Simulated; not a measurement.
# NiY2O5, r2SCAN: a self-consistent calculation at fixed positions

Program: an electronic-structure code (development build), plane waves with its own PAW datasets. The cell is a crystal's, with a point defect. It was generated, and needn't be a real material.

## Input

Lengths are in Å, energies in eV and positions fractional. Keys for the starting density, mixing and convergence are left out.

```yaml
crystal:
  lattice:
    - [-0.028036, 5.833243, -0.02396]
    - [3.635918, -0.018296, 0.088314]
    - [1.671074, 2.930997, -5.456417]
  atoms:
    - { symbol: Ni, position: [0.517591, 0.510586, 0.001517] }
    - { symbol: "Y", position: [0.697545, 0.187834, 0.610045] }
    - { symbol: "Y", position: [0.286545, 0.768182, 0.426474] }
    - { symbol: O, position: [0.116286, 0.350407, 0.291807] }
    - { symbol: O, position: [0.587206, 0.345602, 0.290449] }
    - { symbol: O, position: [0.882458, 0.679333, 0.693125] }
    - { symbol: O, position: [0.418227, 0.62434, 0.699729] }
    - { symbol: O, position: [0.528912, 0.002469, 0.000966] }
kpoints:
  mp_grid: { grid: [4, 5, 4], shift: [0.5, 0.5, 0.5] }
magnetization:
  spin_polarized: false
scf:
  occupations: { method: fermi_dirac }
  lower_state_search: "off"
hamiltonian:
  pseudopotentials: { kind: paw }
  xc: r2scan
total_charge: 2
basis:
  ecutwfc: 500
```

## Result

- Free energy: -16424.4487 eV per cell, -2053.0561 eV per atom (its zero depends on the PAW datasets)
- Energy extrapolated to zero smearing: -16424.2947 eV per cell
- Valence electrons: 68
- k-points at the start of the run: 40
- Spin: not polarised

Electrons near each atom are the smooth valence density's integral over a sphere (radii in Å: Ni 1.38, Y 1.40, O 0.95). The spheres may overlap, only waves up to 11 Å⁻¹ are summed, and the values aren't ionic charges.

| Atom | Electrons |
|---|---|
| Ni 1 | 18.02 |
| Y 2 | 8.95 |
| Y 3 | 8.91 |
| O 4 | 5.42 |
| O 5 | 5.45 |
| O 6 | 5.56 |
| O 7 | 5.51 |
| O 8 | 5.67 |

Long-wave Fourier components of the smooth valence density, as its integral over the cell times exp(-iG·r), in electrons:

| h k l | d, Å | Re | Im |
|---|---|---|---|
| 0 0 1 | 5.484 | 1.52 | 1.17 |
| 1 0 1 | 5.167 | -27.1 | 2.81 |
| 1 0 0 | 5.133 | -26.6 | 2.72 |
| 0 1 0 | 3.499 | -17.3 | 1.28 |
| 0 1 1 | 3.400 | -16.9 | 0.59 |
| 1 0 2 | 3.109 | -7.16 | 1.07 |
| 1 -1 0 | 3.097 | 1.46 | 1.12 |
| 1 0 -1 | 3.087 | -7.96 | 3.42 |
| 1 1 1 | 3.070 | -1.31 | -2.34 |
| 2 0 1 | 2.916 | 10.1 | -5.18 |
| 1 -1 1 | 2.751 | 15.5 | 0.11 |
| 0 0 2 | 2.742 | 6.89 | -2.29 |
| 1 1 0 | 2.722 | 16.3 | 1.42 |
| 1 -1 -1 | 2.645 | 15.1 | -1.01 |

This state isn't known to be the ground state.
